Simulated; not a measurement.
# V2Zr2Ga2, a composed functional: a self-consistent calculation at fixed positions

Program: an electronic-structure code (development build), plane waves with its own PAW datasets. The cell is a known structure type with other elements put in, at an estimated volume. It was generated, and needn't be a real material.

## Input

Lengths are in Å, energies in eV and positions fractional. Keys for the starting density, mixing and convergence are left out.

```yaml
crystal:
  lattice:
    - [3.770925, 0.0, 0.0]
    - [0.0, 3.770925, 0.0]
    - [0.0, 0.0, 7.360193]
  atoms:
    - { symbol: V, position: [0.0, 0.0, 0.0] }
    - { symbol: V, position: [0.5, 0.5, 0.0] }
    - { symbol: Zr, position: [0.5, 0.0, 0.64] }
    - { symbol: Zr, position: [0.0, 0.5, 0.36] }
    - { symbol: Ga, position: [0.5, 0.0, 0.255] }
    - { symbol: Ga, position: [0.0, 0.5, 0.745] }
kpoints:
  mp_grid: { grid: [3, 3, 2], shift: [0, 0, 0] }
magnetization:
  spin_polarized: false
scf:
  occupations: { method: gaussian, width: 0.1036 }
hamiltonian:
  pseudopotentials: { kind: paw }
  xc: { preset: r2scan0, exx: 0.355 }
basis:
  ecutwfc: 500
```

## Result

The hybrid ran on the mesh above. Its free energy and density were then corrected to a 5×5×3 mesh, by adding the change that an r2SCAN run showed between the two meshes.

- Free energy: -21795.8252 eV per cell, -3632.6375 eV per atom (its zero depends on the PAW datasets)
- Valence electrons: 76
- k-points at the start of the run: 6
- Spin: not polarised

Electrons near each atom are the smooth valence density's integral over a sphere (radii in Å: V 1.40, Zr 1.40, Ga 1.40). The spheres may overlap, only waves up to 11 Å⁻¹ are summed, and the values aren't ionic charges.

| Atom | Electrons |
|---|---|
| V 1 | 12.14 |
| V 2 | 12.14 |
| Zr 3 | 9.90 |
| Zr 4 | 9.90 |
| Ga 5 | 12.56 |
| Ga 6 | 12.56 |

Long-wave Fourier components of the smooth valence density, as its integral over the cell times exp(-iG·r), in electrons:

| h k l | d, Å | Re | Im |
|---|---|---|---|
| 0 0 1 | 7.360 | 9.78 | 0.00 |
| 0 0 2 | 3.680 | -3.94 | 0.00 |
| 0 1 1 | 3.356 | 0.00 | -9.19 |
| 0 1 -1 | 3.356 | 0.00 | 9.19 |
| 1 0 1 | 3.356 | 0.00 | 9.19 |
| 1 0 -1 | 3.356 | 0.00 | -9.19 |
| 1 1 0 | 2.666 | -12.1 | 0.00 |
| 1 -1 0 | 2.666 | -12.1 | 0.00 |
| 0 1 2 | 2.634 | 0.00 | -8.46 |
| 0 1 -2 | 2.634 | 0.00 | 8.46 |
| 1 0 2 | 2.634 | 0.00 | 8.46 |
| 1 0 -2 | 2.634 | 0.00 | -8.46 |
| 1 1 1 | 2.507 | 20.4 | 0.00 |
| 1 1 -1 | 2.507 | 20.4 | 0.00 |

This state isn't known to be the ground state.
